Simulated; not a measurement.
# Pb4Cl4Se4, PBE: a self-consistent calculation at fixed positions

Program: an electronic-structure code (development build), plane waves with its own PAW datasets. The cell is a known structure type with other elements put in, then strained and with its atoms displaced. It was generated, and needn't be a real material.

## Input

Lengths are in Å, energies in eV and positions fractional. Keys for the starting density, mixing and convergence are left out.

```yaml
crystal:
  lattice:
    - [7.498087, -0.149501, -0.079537]
    - [-0.191633, 9.954051, -0.001706]
    - [-0.041318, -0.000691, 3.951568]
  atoms:
    - { symbol: Pb, position: [0.156146, 0.135193, 0.24362] }
    - { symbol: Pb, position: [0.864325, 0.816394, 0.737671] }
    - { symbol: Pb, position: [0.641308, 0.362766, 0.298792] }
    - { symbol: Pb, position: [0.392152, 0.672265, 0.801626] }
    - { symbol: Cl, position: [0.553202, 0.795731, 0.292638] }
    - { symbol: Cl, position: [0.499058, 0.224822, 0.693693] }
    - { symbol: Cl, position: [0.006004, 0.741534, 0.332333] }
    - { symbol: Cl, position: [0.00097, 0.283423, 0.813465] }
    - { symbol: Se, position: [0.766883, 0.025737, 0.212306] }
    - { symbol: Se, position: [0.248517, 0.966969, 0.637344] }
    - { symbol: Se, position: [0.225547, 0.439994, 0.290796] }
    - { symbol: Se, position: [0.763315, 0.528905, 0.811648] }
kpoints:
  mp_grid: { grid: [3, 2, 5], shift: [0.5, 0.0, 0.5] }
magnetization:
  spin_polarized: false
scf:
  occupations: { method: gaussian, width: 0.0302 }
  lower_state_search: "off"
hamiltonian:
  pseudopotentials: { kind: paw }
  xc: pbe
basis:
  ecutwfc: 420
```

## Result

- Free energy: -73818.0389 eV per cell, -6151.5032 eV per atom (its zero depends on the PAW datasets)
- Energy extrapolated to zero smearing: -73818.0355 eV per cell
- Valence electrons: 148
- k-points at the start of the run: 16
- Spin: not polarised

Electrons near each atom are the smooth valence density's integral over a sphere (radii in Å: Pb 1.40, Cl 1.28, Se 1.40). The spheres may overlap, only waves up to 11 Å⁻¹ are summed, and the values aren't ionic charges.

| Atom | Electrons |
|---|---|
| Pb 1 | 12.03 |
| Pb 2 | 12.28 |
| Pb 3 | 12.05 |
| Pb 4 | 11.91 |
| Cl 5 | 6.30 |
| Cl 6 | 6.33 |
| Cl 7 | 6.55 |
| Cl 8 | 6.22 |
| Se 9 | 14.81 |
| Se 10 | 15.08 |
| Se 11 | 14.75 |
| Se 12 | 14.98 |

Long-wave Fourier components of the smooth valence density, as its integral over the cell times exp(-iG·r), in electrons:

| h k l | d, Å | Re | Im |
|---|---|---|---|
| 0 1 0 | 9.948 | 1.28 | 1.40 |
| 1 0 0 | 7.493 | 3.18 | 2.66 |
| 1 -1 0 | 6.101 | 17.0 | -5.01 |
| 1 1 0 | 5.875 | 4.39 | -5.92 |
| 0 2 0 | 4.974 | 12.3 | 7.59 |
| 1 -2 0 | 4.221 | 7.47 | -0.41 |
| 1 2 0 | 4.071 | -0.65 | 0.98 |
| 0 0 1 | 3.951 | -7.24 | -3.02 |
| 2 0 0 | 3.746 | -35.8 | -1.77 |
| 0 1 -1 | 3.673 | 15.6 | 4.63 |
| 0 1 1 | 3.671 | -29.8 | -4.61 |
| 2 -1 0 | 3.552 | 23.3 | -2.14 |
| 1 0 -1 | 3.526 | 4.17 | 15.6 |
| 1 0 1 | 3.465 | -1.23 | 11.0 |

This state isn't known to be the ground state.
